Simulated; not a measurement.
# Au16Lu15Sb, r2SCAN: a self-consistent calculation at fixed positions

Program: an electronic-structure code (development build), plane waves with its own PAW datasets. The cell is a crystal's, with a point defect. It was generated, and needn't be a real material.

## Input

Lengths are in Å, energies in eV and positions fractional. Keys for the starting density, mixing and convergence are left out.

```yaml
crystal:
  lattice:
    - [-0.000783, 0.00238, -6.974331]
    - [-0.015382, 6.911038, -0.00238]
    - [13.895169, -0.030763, 0.001566]
  atoms:
    - { symbol: Au, position: [0.969609, 0.024761, 0.993356] }
    - { symbol: Au, position: [0.996689, 0.493785, 0.986015] }
    - { symbol: Au, position: [0.026808, 0.966157, 0.249371] }
    - { symbol: Au, position: [0.999878, 0.454976, 0.238266] }
    - { symbol: Au, position: [0.976732, 0.036642, 0.492884] }
    - { symbol: Au, position: [0.478894, 0.034994, 0.52225] }
    - { symbol: Au, position: [0.038639, 0.509129, 0.504277] }
    - { symbol: Au, position: [0.45406, 0.486862, 0.507538] }
    - { symbol: Au, position: [0.011947, 0.000615, 0.765856] }
    - { symbol: Au, position: [0.51263, 0.970247, 0.750433] }
    - { symbol: Au, position: [0.966227, 0.501322, 0.72935] }
    - { symbol: Au, position: [0.465066, 0.448958, 0.739833] }
    - { symbol: Au, position: [0.506846, 0.98225, 0.012404] }
    - { symbol: Au, position: [0.451916, 0.480037, 0.001938] }
    - { symbol: Au, position: [0.532929, 0.00423, 0.241801] }
    - { symbol: Au, position: [0.516629, 0.513182, 0.256325] }
    - { symbol: Lu, position: [0.740218, 0.279918, 0.383118] }
    - { symbol: Lu, position: [0.806528, 0.788192, 0.397165] }
    - { symbol: Lu, position: [0.758885, 0.218326, 0.630809] }
    - { symbol: Lu, position: [0.792611, 0.758438, 0.615148] }
    - { symbol: Lu, position: [0.724366, 0.189675, 0.870097] }
    - { symbol: Lu, position: [0.233945, 0.258455, 0.877537] }
    - { symbol: Lu, position: [0.732893, 0.735715, 0.876026] }
    - { symbol: Lu, position: [0.21742, 0.784654, 0.863922] }
    - { symbol: Lu, position: [0.724687, 0.209503, 0.106171] }
    - { symbol: Lu, position: [0.235864, 0.310871, 0.130934] }
    - { symbol: Lu, position: [0.761667, 0.695694, 0.14336] }
    - { symbol: Lu, position: [0.26678, 0.800379, 0.141253] }
    - { symbol: Lu, position: [0.266959, 0.250333, 0.365482] }
    - { symbol: Sb, position: [0.281499, 0.749267, 0.378037] }
    - { symbol: Lu, position: [0.215916, 0.266108, 0.619872] }
    - { symbol: Lu, position: [0.229911, 0.751082, 0.624508] }
kpoints:
  mp_grid: { grid: [3, 3, 2], shift: [0.0, 0.5, 0.0] }
magnetization:
  spin_polarized: false
scf:
  occupations: { method: fermi_dirac, width: 0.0636 }
  lower_state_search: "off"
hamiltonian:
  pseudopotentials: { kind: paw }
  xc: r2scan
basis:
  ecutwfc: 500
```

## Result

- Free energy: -438290.8629 eV per cell, -13696.5895 eV per atom (its zero depends on the PAW datasets)
- Energy extrapolated to zero smearing: -438290.7522 eV per cell
- Valence electrons: 694
- k-points at the start of the run: 10
- Spin: not polarised

Electrons near each atom are the smooth valence density's integral over a sphere (radii in Å: Au 1.40, Lu 1.40, Sb 1.40). The spheres may overlap, only waves up to 11 Å⁻¹ are summed, and the values aren't ionic charges.

| Atom | Electrons |
|---|---|
| Au 1 | 18.06 |
| Au 2 | 17.97 |
| Au 3 | 18.05 |
| Au 4 | 18.12 |
| Au 5 | 18.20 |
| Au 6 | 18.00 |
| Au 7 | 18.14 |
| Au 8 | 18.02 |
| Au 9 | 18.20 |
| Au 10 | 18.05 |
| Au 11 | 18.07 |
| Au 12 | 17.95 |
| Au 13 | 18.08 |
| Au 14 | 18.00 |
| Au 15 | 18.03 |
| Au 16 | 18.05 |
| Lu 17 | 22.87 |
| Lu 18 | 23.01 |
| Lu 19 | 23.00 |
| Lu 20 | 22.99 |
| Lu 21 | 23.03 |
| Lu 22 | 22.96 |
| Lu 23 | 22.85 |
| Lu 24 | 22.99 |
| Lu 25 | 23.06 |
| Lu 26 | 23.12 |
| Lu 27 | 22.93 |
| Lu 28 | 23.02 |
| Lu 29 | 22.90 |
| Sb 30 | 13.09 |
| Lu 31 | 23.13 |
| Lu 32 | 22.97 |

Long-wave Fourier components of the smooth valence density, as its integral over the cell times exp(-iG·r), in electrons:

| h k l | d, Å | Re | Im |
|---|---|---|---|
| 0 0 1 | 13.895 | -0.26 | 11.5 |
| 1 0 0 | 6.974 | 16.0 | 1.18 |
| 0 0 2 | 6.947 | -0.60 | -19.7 |
| 0 1 0 | 6.911 | 11.5 | -22.5 |
| 1 0 -1 | 6.234 | -15.3 | -10.7 |
| 1 0 1 | 6.233 | -9.20 | 12.8 |
| 0 1 -1 | 6.199 | 10.9 | -8.91 |
| 0 1 1 | 6.177 | 4.55 | 14.2 |
| 1 0 -2 | 4.923 | 13.2 | 3.34 |
| 1 0 2 | 4.921 | -6.42 | 7.75 |
| 1 1 0 | 4.911 | -12.5 | 39.5 |
| 0 1 -2 | 4.911 | -8.85 | -27.5 |
| 1 -1 0 | 4.907 | 7.16 | 11.6 |
| 0 1 2 | 4.889 | 6.59 | 1.24 |

This state isn't known to be the ground state.
